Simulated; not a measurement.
# Rb2Pt3S3, r2SCAN: a self-consistent calculation at fixed positions

Program: an electronic-structure code (development build), plane waves with its own PAW datasets. The cell is a crystal's, with a point defect. It was generated, and needn't be a real material.

## Input

Lengths are in Å, energies in eV and positions fractional. Keys for the starting density, mixing and convergence are left out.

```yaml
crystal:
  lattice:
    - [-3.047715, 5.389284, 0.015841]
    - [3.12176, 0.063085, 6.510525]
    - [3.175389, 5.464545, 0.025651]
  atoms:
    - { symbol: Rb, position: [0.378002, 0.717502, 0.620749] }
    - { symbol: Rb, position: [0.706752, 0.319718, 0.279868] }
    - { symbol: Pt, position: [0.942218, 0.965597, 0.012106] }
    - { symbol: S, position: [0.93501, 0.234538, 0.732685] }
    - { symbol: S, position: [0.712074, 0.742394, 0.980521] }
    - { symbol: S, position: [0.050485, 0.764339, 0.261306] }
    - { symbol: Pt, position: [0.005068, 0.008425, 0.50988] }
    - { symbol: Pt, position: [0.494773, 0.008582, 0.995473] }
kpoints:
  mp_grid: { grid: [4, 3, 4], shift: [0.0, 0.5, 0.0] }
magnetization:
  spin_polarized: false
scf:
  occupations: { method: fermi_dirac, width: 0.0216 }
  lower_state_search: "off"
hamiltonian:
  pseudopotentials: { kind: paw }
  xc: r2scan
basis:
  ecutwfc: 500
```

## Result

- Free energy: -46887.2225 eV per cell, -5860.9028 eV per atom (its zero depends on the PAW datasets)
- Energy extrapolated to zero smearing: -46887.2225 eV per cell
- Valence electrons: 90
- k-points at the start of the run: 26
- Spin: not polarised

Electrons near each atom are the smooth valence density's integral over a sphere (radii in Å: Rb 1.40, Pt 1.40, S 1.32). The spheres may overlap, only waves up to 11 Å⁻¹ are summed, and the values aren't ionic charges.

| Atom | Electrons |
|---|---|
| Rb 1 | 7.47 |
| Rb 2 | 7.47 |
| Pt 3 | 17.41 |
| S 4 | 5.59 |
| S 5 | 5.73 |
| S 6 | 5.43 |
| Pt 7 | 16.89 |
| Pt 8 | 17.03 |

Long-wave Fourier components of the smooth valence density, as its integral over the cell times exp(-iG·r), in electrons:

| h k l | d, Å | Re | Im |
|---|---|---|---|
| 0 1 0 | 6.505 | 43.9 | 7.26 |
| 1 0 1 | 5.426 | -8.22 | 9.55 |
| 0 1 1 | 5.042 | 14.1 | 6.26 |
| 0 0 1 | 5.018 | 12.5 | -1.25 |
| 1 0 0 | 4.944 | 14.6 | 10.7 |
| 1 -1 0 | 4.940 | 8.28 | 3.10 |
| 1 1 1 | 4.183 | -15.3 | 7.68 |
| 1 -1 1 | 4.151 | -21.0 | -0.12 |
| 0 2 1 | 3.405 | 18.6 | 5.29 |
| 0 1 -1 | 3.384 | 14.0 | 1.63 |
| 1 1 0 | 3.369 | 18.1 | 1.56 |
| 1 -2 0 | 3.365 | 15.2 | -5.20 |
| 0 2 0 | 3.253 | 17.8 | 3.75 |
| 1 -1 -1 | 3.111 | 4.03 | -2.63 |

This state isn't known to be the ground state.
